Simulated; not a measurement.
# Os4Yb2, a composed functional: a self-consistent calculation at fixed positions

Program: an electronic-structure code (development build), plane waves with its own PAW datasets. The cell is a known structure type with other elements put in, then strained and with its atoms displaced. It was generated, and needn't be a real material.

## Input

Lengths are in Å, energies in eV and positions fractional. Keys for the starting density, mixing and convergence are left out.

```yaml
crystal:
  lattice:
    - [0.024033, 3.728659, 3.742957]
    - [3.696003, 0.013104, 3.753886]
    - [3.703722, 3.747307, 0.005385]
  atoms:
    - { symbol: Os, position: [0.576761, 0.648042, 0.601398] }
    - { symbol: Os, position: [0.160114, 0.618666, 0.549151] }
    - { symbol: Os, position: [0.650669, 0.613683, 0.083955] }
    - { symbol: Os, position: [0.580103, 0.103818, 0.639185] }
    - { symbol: Yb, position: [0.994791, 0.995468, 0.967878] }
    - { symbol: Yb, position: [0.254218, 0.255759, 0.230909] }
kpoints:
  mp_grid: { grid: [4, 4, 4], shift: [0.5, 0.5, 0.5] }
magnetization:
  spin_polarized: false
scf:
  occupations: { method: fermi_dirac }
  lower_state_search: "off"
hamiltonian:
  pseudopotentials: { kind: paw }
  xc: { exchange: pbe, correlation: pbe }
basis:
  ecutwfc: 420
```

## Result

- Free energy: -73127.9239 eV per cell, -12187.9873 eV per atom (its zero depends on the PAW datasets)
- Energy extrapolated to zero smearing: -73127.7513 eV per cell
- Valence electrons: 112
- k-points at the start of the run: 32
- Spin: not polarised

Electrons near each atom are the smooth valence density's integral over a sphere (radii in Å: Os 1.40, Yb 1.40). The spheres may overlap, only waves up to 11 Å⁻¹ are summed, and the values aren't ionic charges.

| Atom | Electrons |
|---|---|
| Os 1 | 15.16 |
| Os 2 | 15.19 |
| Os 3 | 15.12 |
| Os 4 | 15.16 |
| Yb 5 | 22.27 |
| Yb 6 | 22.29 |

Long-wave Fourier components of the smooth valence density, as its integral over the cell times exp(-iG·r), in electrons:

| h k l | d, Å | Re | Im |
|---|---|---|---|
| 1 1 1 | 4.314 | 5.39 | 4.12 |
| 0 0 1 | 4.305 | 3.09 | -1.54 |
| 0 1 0 | 4.293 | 3.32 | -0.65 |
| 1 0 0 | 4.276 | -2.71 | -7.95 |
| 1 1 0 | 3.746 | -1.73 | 1.34 |
| 1 0 1 | 3.731 | 2.65 | 3.46 |
| 0 1 1 | 3.688 | 1.00 | 3.49 |
| 0 1 -1 | 2.646 | 29.0 | -10.8 |
| 2 1 1 | 2.642 | 29.4 | 4.34 |
| 1 1 2 | 2.634 | 27.3 | 9.96 |
| 1 2 1 | 2.634 | 29.6 | 4.26 |
| 1 0 -1 | 2.622 | 31.4 | 7.51 |
| 1 -1 0 | 2.612 | 29.2 | 2.73 |
| 2 2 1 | 2.258 | 25.0 | -11.2 |

This state isn't known to be the ground state.
